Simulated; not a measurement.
# HfRb2F6, B3LYP5: a self-consistent calculation at fixed positions

Program: an electronic-structure code (development build), plane waves with its own PAW datasets. The cell is a known structure type with other elements put in, at an estimated volume. It was generated, and needn't be a real material.

## Input

Lengths are in Å, energies in eV and positions fractional. Keys for the starting density, mixing and convergence are left out.

```yaml
crystal:
  lattice:
    - [3.185409, 5.517288, 0.0]
    - [-3.185409, 5.517288, 0.0]
    - [0.0, 0.0, 4.984991]
  atoms:
    - { symbol: Hf, position: [0.0, 0.0, 0.0] }
    - { symbol: Rb, position: [0.3333, 0.3334, 0.692] }
    - { symbol: Rb, position: [0.6667, 0.6666, 0.308] }
    - { symbol: F, position: [0.16, 0.68, 0.198] }
    - { symbol: F, position: [0.16, 0.16, 0.198] }
    - { symbol: F, position: [0.68, 0.16, 0.198] }
    - { symbol: F, position: [0.84, 0.32, 0.802] }
    - { symbol: F, position: [0.32, 0.84, 0.802] }
    - { symbol: F, position: [0.84, 0.84, 0.802] }
kpoints:
  mp_grid: { grid: [2, 2, 2], shift: [0, 0, 0] }
magnetization:
  spin_polarized: false
scf:
  occupations: { method: fermi_dirac }
hamiltonian:
  pseudopotentials: { kind: paw }
  xc: b3lyp5
basis:
  ecutwfc: 420
```

## Result

The hybrid ran on the mesh above. Its free energy and density were then corrected to a 3×3×4 mesh, by adding the change that a BLYP run showed between the two meshes.

- Free energy: -27150.4910 eV per cell, -3016.7212 eV per atom (its zero depends on the PAW datasets)
- Valence electrons: 86
- k-points at the start of the run: 6
- Spin: not polarised

Electrons near each atom are the smooth valence density's integral over a sphere (radii in Å: Hf 1.40, Rb 1.40, F 0.96). The spheres may overlap, only waves up to 11 Å⁻¹ are summed, and the values aren't ionic charges.

| Atom | Electrons |
|---|---|
| Hf 1 | 24.34 |
| Rb 2 | 7.43 |
| Rb 3 | 7.43 |
| F 4 | 6.75 |
| F 5 | 6.75 |
| F 6 | 6.75 |
| F 7 | 6.75 |
| F 8 | 6.75 |
| F 9 | 6.75 |

Long-wave Fourier components of the smooth valence density, as its integral over the cell times exp(-iG·r), in electrons:

| h k l | d, Å | Re | Im |
|---|---|---|---|
| 0 1 0 | 5.517 | 23.9 | 0.00 |
| 1 0 0 | 5.517 | 24.0 | 0.00 |
| 1 1 0 | 5.517 | 24.0 | 0.00 |
| 0 0 1 | 4.985 | 29.6 | 0.00 |
| 0 1 1 | 3.699 | 23.1 | 0.00 |
| 0 1 -1 | 3.699 | 24.3 | 0.00 |
| 1 0 1 | 3.699 | 23.1 | 0.00 |
| 1 0 -1 | 3.699 | 24.3 | 0.00 |
| 1 1 1 | 3.699 | 24.3 | 0.00 |
| 1 1 -1 | 3.699 | 23.1 | 0.00 |
| 1 2 0 | 3.185 | 15.6 | 0.00 |
| 1 -1 0 | 3.185 | 15.6 | 0.00 |
| 2 1 0 | 3.185 | 15.6 | 0.00 |
| 0 2 0 | 2.759 | -3.18 | 0.00 |

This state isn't known to be the ground state.
